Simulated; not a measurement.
# K2NaF6Bi, r2SCAN: a self-consistent calculation at fixed positions

Program: an electronic-structure code (development build), plane waves with its own PAW datasets. The cell is a known structure type with other elements put in, then strained and with its atoms displaced. It was generated, and needn't be a real material.

## Input

Lengths are in Å, energies in eV and positions fractional. Keys for the starting density, mixing and convergence are left out.

```yaml
crystal:
  lattice:
    - [-0.238516, 4.257534, 4.497018]
    - [4.205004, -0.114746, 4.373247]
    - [4.189804, 4.118563, -0.099546]
  atoms:
    - { symbol: K, position: [0.250435, 0.254786, 0.237547] }
    - { symbol: K, position: [0.739053, 0.741232, 0.746601] }
    - { symbol: Na, position: [0.489825, 0.533736, 0.443751] }
    - { symbol: F, position: [0.718772, 0.257474, 0.217706] }
    - { symbol: F, position: [0.277335, 0.736377, 0.23447] }
    - { symbol: F, position: [0.242895, 0.795126, 0.748734] }
    - { symbol: F, position: [0.715199, 0.248603, 0.750087] }
    - { symbol: F, position: [0.255676, 0.295712, 0.763437] }
    - { symbol: F, position: [0.731795, 0.83009, 0.206138] }
    - { symbol: Bi, position: [0.002074, 0.003452, 0.035249] }
kpoints:
  mp_grid: { grid: [4, 4, 4], shift: [0.0, 0.0, 0.0] }
magnetization:
  spin_polarized: false
scf:
  occupations: { method: fermi_dirac, width: 0.014 }
  lower_state_search: "off"
hamiltonian:
  pseudopotentials: { kind: paw }
  xc: r2scan
basis:
  ecutwfc: 500
```

## Result

- Free energy: -21851.5110 eV per cell, -2185.1511 eV per atom (its zero depends on the PAW datasets)
- Energy extrapolated to zero smearing: -21851.5110 eV per cell
- Valence electrons: 84
- k-points at the start of the run: 36
- Spin: not polarised

Electrons near each atom are the smooth valence density's integral over a sphere (radii in Å: K 1.40, Na 1.40, F 0.96, Bi 1.40). The spheres may overlap, only waves up to 11 Å⁻¹ are summed, and the values aren't ionic charges.

| Atom | Electrons |
|---|---|
| K 1 | 7.81 |
| K 2 | 7.79 |
| Na 3 | 9.04 |
| F 4 | 6.82 |
| F 5 | 6.83 |
| F 6 | 6.74 |
| F 7 | 6.70 |
| F 8 | 6.71 |
| F 9 | 6.78 |
| Bi 10 | 13.05 |

Long-wave Fourier components of the smooth valence density, as its integral over the cell times exp(-iG·r), in electrons:

| h k l | d, Å | Re | Im |
|---|---|---|---|
| 1 0 0 | 5.211 | -1.51 | -0.98 |
| 0 1 0 | 5.024 | 5.36 | 0.37 |
| 0 0 1 | 4.986 | 8.30 | -4.46 |
| 1 1 1 | 4.841 | 4.25 | -3.74 |
| 1 1 0 | 4.481 | 18.3 | 2.69 |
| 0 1 1 | 4.307 | 17.1 | -4.06 |
| 1 0 1 | 4.240 | 15.9 | 3.10 |
| 1 0 -1 | 3.186 | 13.6 | -0.30 |
| 1 -1 0 | 3.115 | 13.3 | 3.89 |
| 2 1 1 | 3.085 | 13.4 | 3.68 |
| 0 1 -1 | 3.075 | 13.9 | -0.33 |
| 1 2 1 | 3.030 | 16.4 | 8.58 |
| 1 1 2 | 2.936 | 11.7 | -3.87 |
| 2 1 0 | 2.735 | -4.23 | -0.46 |

This state isn't known to be the ground state.
